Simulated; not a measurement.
# O4Cl4Ti4, PBE +U: a self-consistent calculation at fixed positions

Program: an electronic-structure code (development build), plane waves with its own PAW datasets. The cell matches entry 1534961 of the Crystallography Open Database, at 1.015 times its volume per atom.

## Input

Lengths are in Å, energies in eV and positions fractional. Keys for the starting density, mixing and convergence are left out.

```yaml
crystal:
  lattice:
    - [3.80459992, 0.0, 0.0]
    - [0.0, 6.75502394, 0.0]
    - [0.0, 0.0, 8.0845236]
  atoms:
    - { symbol: O, position: [0.75, 0.375, 0.9446] }
    - { symbol: O, position: [0.75, 0.875, 0.9446] }
    - { symbol: O, position: [0.25, 0.125, 0.0554] }
    - { symbol: O, position: [0.25, 0.625, 0.0554] }
    - { symbol: Cl, position: [0.25, 0.125, 0.66804] }
    - { symbol: Cl, position: [0.25, 0.625, 0.66804] }
    - { symbol: Cl, position: [0.75, 0.375, 0.33196] }
    - { symbol: Cl, position: [0.75, 0.875, 0.33196] }
    - { symbol: Ti, position: [0.25, 0.375, 0.88068] }
    - { symbol: Ti, position: [0.25, 0.875, 0.88068] }
    - { symbol: Ti, position: [0.75, 0.125, 0.11932] }
    - { symbol: Ti, position: [0.75, 0.625, 0.11932] }
kpoints:
  mp_grid: { grid: [5, 3, 3], shift: [0.0, 0.5, 0.5] }
magnetization:
  spin_polarized: true
scf:
  occupations: { method: fermi_dirac }
hamiltonian:
  pseudopotentials: { kind: paw }
  xc: pbe
  hubbard:
    projectors: all-electron-ortho-atomic
    sites: [{ species: Ti, l: d, u_eff: 6.18 }]
basis:
  ecutwfc: 420
```

## Result

- Free energy: -16589.6322 eV per cell, -1382.4693 eV per atom (its zero depends on the PAW datasets)
- Energy extrapolated to zero smearing: -16589.6322 eV per cell
- Valence electrons: 100
- k-points at the start of the run: 23 (the crystal's symmetry wasn't imposed)
- Spin: collinear
- Total spin moment of the cell: about 0.0 μB

Electrons near each atom are the smooth valence density's integral over a sphere (radii in Å: O 0.95, Cl 1.28, Ti 1.40). The spheres may overlap, only waves up to 11 Å⁻¹ are summed, and the values aren't ionic charges. The spin moments are the program's own, from other spheres that don't overlap.

| Atom | Electrons | Spin moment, μB |
|---|---|---|
| O 1 | 5.82 | 0.02 |
| O 2 | 5.82 | -0.02 |
| O 3 | 5.82 | 0.02 |
| O 4 | 5.82 | -0.02 |
| Cl 5 | 6.31 | 0.00 |
| Cl 6 | 6.31 | 0.00 |
| Cl 7 | 6.31 | 0.00 |
| Cl 8 | 6.31 | 0.00 |
| Ti 9 | 11.15 | -0.70 |
| Ti 10 | 11.15 | 0.70 |
| Ti 11 | 11.15 | -0.70 |
| Ti 12 | 11.15 | 0.70 |

Long-wave Fourier components of the smooth valence density, as its integral over the cell times exp(-iG·r), in electrons:

| h k l | d, Å | Re | Im |
|---|---|---|---|
| 0 0 1 | 8.085 | 41.0 | 0.00 |
| 0 0 2 | 4.042 | 8.47 | 0.00 |
| 1 0 1 | 3.442 | 29.4 | 0.00 |
| 1 0 -1 | 3.442 | -29.4 | 0.00 |
| 0 2 1 | 3.116 | -13.2 | 0.00 |
| 0 2 -1 | 3.116 | 13.2 | 0.00 |
| 1 0 2 | 2.771 | 5.39 | 0.00 |
| 1 0 -2 | 2.771 | -5.39 | 0.00 |
| 0 0 3 | 2.695 | 4.10 | 0.00 |
| 0 2 2 | 2.592 | -45.1 | 0.00 |
| 0 2 -2 | 2.592 | 45.1 | 0.00 |
| 1 2 0 | 2.526 | -1.58 | 0.00 |
| 1 -2 0 | 2.526 | 1.58 | 0.00 |
| 1 2 1 | 2.411 | 7.60 | 0.00 |

This state isn't known to be the ground state.
